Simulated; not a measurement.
# N2Th2, revPBE0: a self-consistent calculation at fixed positions

Program: an electronic-structure code (development build), plane waves with its own PAW datasets. The cell is strained, with displaced atoms. It was generated, and needn't be a real material.

## Input

Lengths are in Å, energies in eV and positions fractional. Keys for the starting density, mixing and convergence are left out.

```yaml
crystal:
  lattice:
    - [-2.555019, 5.149472, 2.57283]
    - [2.56913, 0.00057, 2.585802]
    - [2.57409, 2.586467, -0.00439]
  atoms:
    - { symbol: "N", position: [0.99888, 3.1e-05, 0.006202] }
    - { symbol: "N", position: [0.499254, 0.512001, 0.982043] }
    - { symbol: Th, position: [0.251309, 0.742593, 0.493849] }
    - { symbol: Th, position: [0.748467, 0.253659, 0.491003] }
kpoints:
  mp_grid: { grid: [2, 4, 4], shift: [0, 0, 0] }
magnetization:
  spin_polarized: false
scf:
  occupations: { method: fermi_dirac, width: 0.0488 }
hamiltonian:
  pseudopotentials: { kind: paw }
  xc: revpbe0
basis:
  ecutwfc: 420
```

## Result

The hybrid ran on the mesh above. Its free energy and density were then corrected to a 3×6×6 mesh, by adding the change that a revPBE run showed between the two meshes.

- Free energy: -27259.9776 eV per cell, -6814.9944 eV per atom (its zero depends on the PAW datasets)
- Valence electrons: 34
- k-points at the start of the run: 20
- Spin: not polarised

Electrons near each atom are the smooth valence density's integral over a sphere (radii in Å: N 1.02, Th 1.40). The spheres may overlap, only waves up to 11 Å⁻¹ are summed, and the values aren't ionic charges.

| Atom | Electrons |
|---|---|
| N 1 | 4.87 |
| N 2 | 4.88 |
| Th 3 | 8.61 |
| Th 4 | 8.61 |

Long-wave Fourier components of the smooth valence density, as its integral over the cell times exp(-iG·r), in electrons:

| h k l | d, Å | Re | Im |
|---|---|---|---|
| 1 0 0 | 5.934 | -0.16 | 0.01 |
| 1 0 1 | 3.119 | 0.18 | -0.54 |
| 0 1 0 | 3.118 | -0.27 | 0.27 |
| 0 1 1 | 3.104 | 0.22 | -0.27 |
| 0 0 1 | 2.985 | -0.60 | -0.10 |
| 1 1 1 | 2.978 | -0.56 | -0.42 |
| 1 -1 0 | 2.977 | -0.56 | 0.39 |
| 2 0 0 | 2.967 | -0.53 | 0.07 |
| 1 1 0 | 2.585 | 11.4 | -0.13 |
| 2 0 1 | 2.580 | 11.3 | 0.55 |
| 1 -1 -1 | 2.568 | 11.3 | -0.26 |
| 1 0 -1 | 2.367 | 0.00 | 0.42 |
| 2 1 1 | 2.367 | -0.04 | -0.20 |
| 2 -1 0 | 2.359 | 0.22 | -0.20 |

This state isn't known to be the ground state.
